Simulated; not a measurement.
# HgC4F6, PBE: a self-consistent calculation at fixed positions

Program: an electronic-structure code (development build), plane waves with its own PAW datasets. The cell is disordered. It was generated, and needn't be a real material.

## Input

Lengths are in Å, energies in eV and positions fractional. Keys for the starting density, mixing and convergence are left out.

```yaml
crystal:
  lattice:
    - [6.429918, 1.124979, 0.466557]
    - [0.168005, 5.595677, -0.431595]
    - [-0.175134, 0.311273, 4.683225]
  atoms:
    - { symbol: Hg, position: [0.845879, 0.836331, 0.02554] }
    - { symbol: C, position: [0.282821, 0.540146, 0.101782] }
    - { symbol: C, position: [0.594873, 0.335457, 0.788308] }
    - { symbol: F, position: [0.604171, 0.578604, 0.376628] }
    - { symbol: F, position: [0.233514, 0.635171, 0.611879] }
    - { symbol: C, position: [0.005289, 0.289011, 0.117789] }
    - { symbol: C, position: [0.287161, 0.95416, 0.303712] }
    - { symbol: F, position: [0.927106, 0.546422, 0.521395] }
    - { symbol: F, position: [0.187307, 0.257614, 0.665532] }
    - { symbol: F, position: [0.521145, 0.222782, 0.316763] }
    - { symbol: F, position: [0.474813, 0.841336, 0.725223] }
kpoints:
  mp_grid: { grid: [3, 3, 4], shift: [0.5, 0.5, 0.0] }
magnetization:
  spin_polarized: false
scf:
  occupations: { method: fermi_dirac }
  lower_state_search: "off"
hamiltonian:
  pseudopotentials: { kind: paw }
  xc: pbe
basis:
  ecutwfc: 420
```

## Result

- Free energy: -19629.1274 eV per cell, -1784.4661 eV per atom (its zero depends on the PAW datasets)
- Energy extrapolated to zero smearing: -19628.9754 eV per cell
- Valence electrons: 78
- k-points at the start of the run: 19
- Spin: not polarised

Electrons near each atom are the smooth valence density's integral over a sphere (radii in Å: Hg 1.40, C 1.06, F 0.96). The spheres may overlap, only waves up to 11 Å⁻¹ are summed, and the values aren't ionic charges.

| Atom | Electrons |
|---|---|
| Hg 1 | 18.18 |
| C 2 | 2.74 |
| C 3 | 2.67 |
| F 4 | 6.45 |
| F 5 | 6.45 |
| C 6 | 2.79 |
| C 7 | 2.69 |
| F 8 | 6.46 |
| F 9 | 6.45 |
| F 10 | 6.47 |
| F 11 | 6.46 |

Long-wave Fourier components of the smooth valence density, as its integral over the cell times exp(-iG·r), in electrons:

| h k l | d, Å | Re | Im |
|---|---|---|---|
| 1 0 0 | 6.411 | -0.09 | 3.81 |
| 0 1 0 | 5.505 | -5.60 | 12.8 |
| 0 0 1 | 4.691 | -2.30 | 0.27 |
| 1 1 0 | 4.652 | -11.5 | 8.87 |
| 1 0 1 | 3.877 | 18.5 | 14.7 |
| 1 -1 0 | 3.823 | 8.79 | -0.75 |
| 1 0 -1 | 3.700 | -0.28 | 10.8 |
| 0 1 -1 | 3.608 | 18.2 | 7.81 |
| 0 1 1 | 3.534 | 12.3 | 7.14 |
| 1 1 1 | 3.333 | 4.04 | 9.89 |
| 1 1 -1 | 3.274 | -5.03 | 17.9 |
| 2 0 0 | 3.205 | 0.59 | 6.18 |
| 2 1 0 | 3.041 | -16.9 | 2.46 |
| 1 -1 1 | 3.029 | 4.32 | -1.24 |

This state isn't known to be the ground state.
